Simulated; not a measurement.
# SF5Rb2KCr, PBE: a self-consistent calculation at fixed positions

Program: an electronic-structure code (development build), plane waves with its own PAW datasets. The cell is a crystal's, with a point defect. It was generated, and needn't be a real material.

## Input

Lengths are in Å, energies in eV and positions fractional. Keys for the starting density, mixing and convergence are left out.

```yaml
crystal:
  lattice:
    - [-0.023366, 4.398157, 4.463361]
    - [4.408997, 0.008567, 4.431428]
    - [4.450141, 4.407367, -0.032576]
  atoms:
    - { symbol: S, position: [0.791184, 0.21755, 0.20675] }
    - { symbol: F, position: [0.22404, 0.789438, 0.198701] }
    - { symbol: F, position: [0.221042, 0.774107, 0.791756] }
    - { symbol: F, position: [0.807266, 0.204972, 0.775354] }
    - { symbol: F, position: [0.212358, 0.231976, 0.752616] }
    - { symbol: F, position: [0.779562, 0.79417, 0.207286] }
    - { symbol: Rb, position: [0.256891, 0.230109, 0.260171] }
    - { symbol: Rb, position: [0.759285, 0.732449, 0.758803] }
    - { symbol: K, position: [0.493309, 0.517463, 0.496412] }
    - { symbol: Cr, position: [0.991436, 0.992121, 0.000523], spin: -1.33 }
kpoints:
  mp_grid: { grid: [4, 4, 4], shift: [0.0, 0.5, 0.0] }
magnetization:
  spin_polarized: true
scf:
  occupations: { method: gaussian, width: 0.0279 }
  lower_state_search: "off"
hamiltonian:
  pseudopotentials: { kind: paw }
  xc: pbe
total_charge: -1
basis:
  ecutwfc: 420
```

## Result

- Free energy: -16395.6667 eV per cell, -1639.5667 eV per atom (its zero depends on the PAW datasets)
- Valence electrons: 83
- Spin: collinear
- Total spin moment of the cell: about -3.0 μB

Electrons near each atom are the smooth valence density's integral over a sphere (radii in Å: S 1.32, F 0.96, Rb 1.40, K 1.40, Cr 1.40). The spheres may overlap, only waves up to 11 Å⁻¹ are summed, and the values aren't ionic charges. The spin moments are the program's own, from other spheres that don't overlap.

| Atom | Electrons | Spin moment, μB |
|---|---|---|
| S 1 | 5.93 | -0.03 |
| F 2 | 6.75 | -0.02 |
| F 3 | 6.76 | -0.03 |
| F 4 | 6.78 | -0.03 |
| F 5 | 6.71 | 0.00 |
| F 6 | 6.77 | -0.02 |
| Rb 7 | 7.50 | -0.01 |
| Rb 8 | 7.50 | -0.01 |
| K 9 | 8.02 | 0.00 |
| Cr 10 | 15.19 | -2.08 |

Long-wave Fourier components of the smooth valence density, as its integral over the cell times exp(-iG·r), in electrons:

| h k l | d, Å | Re | Im |
|---|---|---|---|
| 0 0 1 | 5.152 | 12.6 | 1.95 |
| 1 0 0 | 5.137 | 13.3 | -1.73 |
| 1 1 1 | 5.102 | 13.5 | 3.29 |
| 0 1 0 | 5.089 | 12.7 | 2.89 |
| 1 1 0 | 4.463 | 17.6 | -0.51 |
| 0 1 1 | 4.441 | 21.3 | 1.64 |
| 1 0 1 | 4.399 | 18.0 | 3.97 |
| 1 0 -1 | 3.171 | 16.6 | -1.09 |
| 0 1 -1 | 3.133 | 11.7 | 4.64 |
| 2 1 1 | 3.133 | 12.2 | 0.67 |
| 1 1 2 | 3.131 | 17.0 | 2.93 |
| 1 2 1 | 3.126 | 16.5 | 2.87 |
| 1 -1 0 | 3.119 | 16.9 | 1.26 |
| 1 1 -1 | 2.698 | 3.65 | -0.95 |

This state isn't known to be the ground state.
